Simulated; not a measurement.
# SnPd2Li, PBE: a self-consistent calculation at fixed positions

Program: an electronic-structure code (development build), plane waves with its own PAW datasets. The cell is a known structure type with other elements put in, at an estimated volume. It was generated, and needn't be a real material.

## Input

Lengths are in Å, energies in eV and positions fractional. Keys for the starting density, mixing and convergence are left out.

```yaml
crystal:
  lattice:
    - [0.0, 3.151992, 3.151992]
    - [3.151992, 0.0, 3.151992]
    - [3.151992, 3.151992, 0.0]
  atoms:
    - { symbol: Sn, position: [0.0, 0.0, 0.0] }
    - { symbol: Pd, position: [0.25, 0.25, 0.25] }
    - { symbol: Pd, position: [0.75, 0.75, 0.75] }
    - { symbol: Li, position: [0.5, 0.5, 0.5] }
kpoints:
  mp_grid: { grid: [5, 5, 5], shift: [0.0, 0.0, 0.0] }
magnetization:
  spin_polarized: false
scf:
  occupations: { method: fermi_dirac }
  lower_state_search: "off"
hamiltonian:
  pseudopotentials: { kind: paw }
  xc: pbe
basis:
  ecutwfc: 420
```

## Result

- Free energy: -20177.2001 eV per cell, -5044.3000 eV per atom (its zero depends on the PAW datasets)
- Energy extrapolated to zero smearing: -20177.1718 eV per cell
- Valence electrons: 53
- k-points at the start of the run: 10
- Spin: not polarised

Electrons near each atom are the smooth valence density's integral over a sphere (radii in Å: Sn 1.40, Pd 1.40, Li 1.40). The spheres may overlap, only waves up to 11 Å⁻¹ are summed, and the values aren't ionic charges.

| Atom | Electrons |
|---|---|
| Sn 1 | 12.44 |
| Pd 2 | 17.33 |
| Pd 3 | 17.33 |
| Li 4 | 2.99 |

Long-wave Fourier components of the smooth valence density, as its integral over the cell times exp(-iG·r), in electrons:

| h k l | d, Å | Re | Im |
|---|---|---|---|
| 0 0 1 | 3.640 | 7.33 | 0.00 |
| 0 1 0 | 3.640 | 7.33 | 0.00 |
| 1 0 0 | 3.640 | 7.33 | 0.00 |
| 1 1 1 | 3.640 | 7.33 | 0.00 |
| 0 1 1 | 3.152 | -13.8 | 0.00 |
| 1 0 1 | 3.152 | -13.8 | 0.00 |
| 1 1 0 | 3.152 | -13.8 | 0.00 |
| 0 1 -1 | 2.229 | 24.7 | 0.00 |
| 1 0 -1 | 2.229 | 24.7 | 0.00 |
| 1 1 2 | 2.229 | 24.7 | 0.00 |
| 1 2 1 | 2.229 | 24.7 | 0.00 |
| 1 -1 0 | 2.229 | 24.7 | 0.00 |
| 2 1 1 | 2.229 | 24.7 | 0.00 |
| 0 1 2 | 1.901 | 3.40 | 0.00 |

This state isn't known to be the ground state.
